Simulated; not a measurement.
# Zn2Sb4F8, r2SCAN: a self-consistent calculation at fixed positions

Program: an electronic-structure code (development build), plane waves with its own PAW datasets. The cell is a known structure type with other elements put in, at an estimated volume. It was generated, and needn't be a real material.

## Input

Lengths are in Å, energies in eV and positions fractional. Keys for the starting density, mixing and convergence are left out.

```yaml
crystal:
  lattice:
    - [0.0, 6.690247, 0.0]
    - [6.690247, 0.0, 0.0]
    - [3.345123, 3.345123, -5.399434]
  atoms:
    - { symbol: Zn, position: [0.0, 0.0, 0.0] }
    - { symbol: Zn, position: [0.75, 0.25, 0.5] }
    - { symbol: Sb, position: [0.875, 0.625, 0.75] }
    - { symbol: Sb, position: [0.375, 0.625, 0.25] }
    - { symbol: Sb, position: [0.375, 0.625, 0.75] }
    - { symbol: Sb, position: [0.375, 0.125, 0.25] }
    - { symbol: F, position: [0.613, 0.386, 0.228] }
    - { symbol: F, position: [0.136, 0.409, 0.728] }
    - { symbol: F, position: [0.159, 0.386, 0.228] }
    - { symbol: F, position: [0.136, 0.863, 0.728] }
    - { symbol: F, position: [0.137, 0.864, 0.272] }
    - { symbol: F, position: [0.614, 0.387, 0.772] }
    - { symbol: F, position: [0.591, 0.864, 0.272] }
    - { symbol: F, position: [0.614, 0.841, 0.772] }
kpoints:
  mp_grid: { grid: [3, 3, 4], shift: [0.5, 0.5, 0.0] }
magnetization:
  spin_polarized: false
scf:
  occupations: { method: gaussian, width: 0.1782 }
  lower_state_search: "off"
hamiltonian:
  pseudopotentials: { kind: paw }
  xc: r2scan
basis:
  ecutwfc: 500
```

## Result

- Free energy: -39115.3697 eV per cell, -2793.9550 eV per atom (its zero depends on the PAW datasets)
- Energy extrapolated to zero smearing: -39115.3179 eV per cell
- Valence electrons: 140
- k-points at the start of the run: 14
- Spin: not polarised

Electrons near each atom are the smooth valence density's integral over a sphere (radii in Å: Zn 1.40, Sb 1.40, F 0.96). The spheres may overlap, only waves up to 11 Å⁻¹ are summed, and the values aren't ionic charges.

| Atom | Electrons |
|---|---|
| Zn 1 | 10.82 |
| Zn 2 | 10.82 |
| Sb 3 | 12.89 |
| Sb 4 | 12.90 |
| Sb 5 | 12.90 |
| Sb 6 | 12.89 |
| F 7 | 6.71 |
| F 8 | 6.71 |
| F 9 | 6.71 |
| F 10 | 6.71 |
| F 11 | 6.71 |
| F 12 | 6.71 |
| F 13 | 6.71 |
| F 14 | 6.71 |

Long-wave Fourier components of the smooth valence density, as its integral over the cell times exp(-iG·r), in electrons:

| h k l | d, Å | Re | Im |
|---|---|---|---|
| 0 1 0 | 5.687 | -10.9 | 10.9 |
| 0 1 1 | 5.687 | -10.9 | -10.9 |
| 1 0 0 | 5.687 | -10.9 | -10.9 |
| 1 0 1 | 5.687 | -10.9 | 10.9 |
| 1 1 2 | 3.558 | 19.1 | 0.00 |
| 1 -1 -1 | 3.558 | 19.1 | 0.00 |
| 1 1 0 | 3.558 | 19.1 | 0.00 |
| 1 -1 1 | 3.558 | 19.1 | 0.00 |
| 0 2 1 | 3.345 | 18.7 | 0.00 |
| 2 0 1 | 3.345 | 18.7 | 0.00 |
| 0 1 2 | 3.170 | 20.5 | -20.5 |
| 0 1 -1 | 3.170 | 20.5 | 20.5 |
| 1 0 -1 | 3.170 | 20.5 | -20.5 |
| 1 0 2 | 3.170 | 20.5 | 20.5 |

This state isn't known to be the ground state.
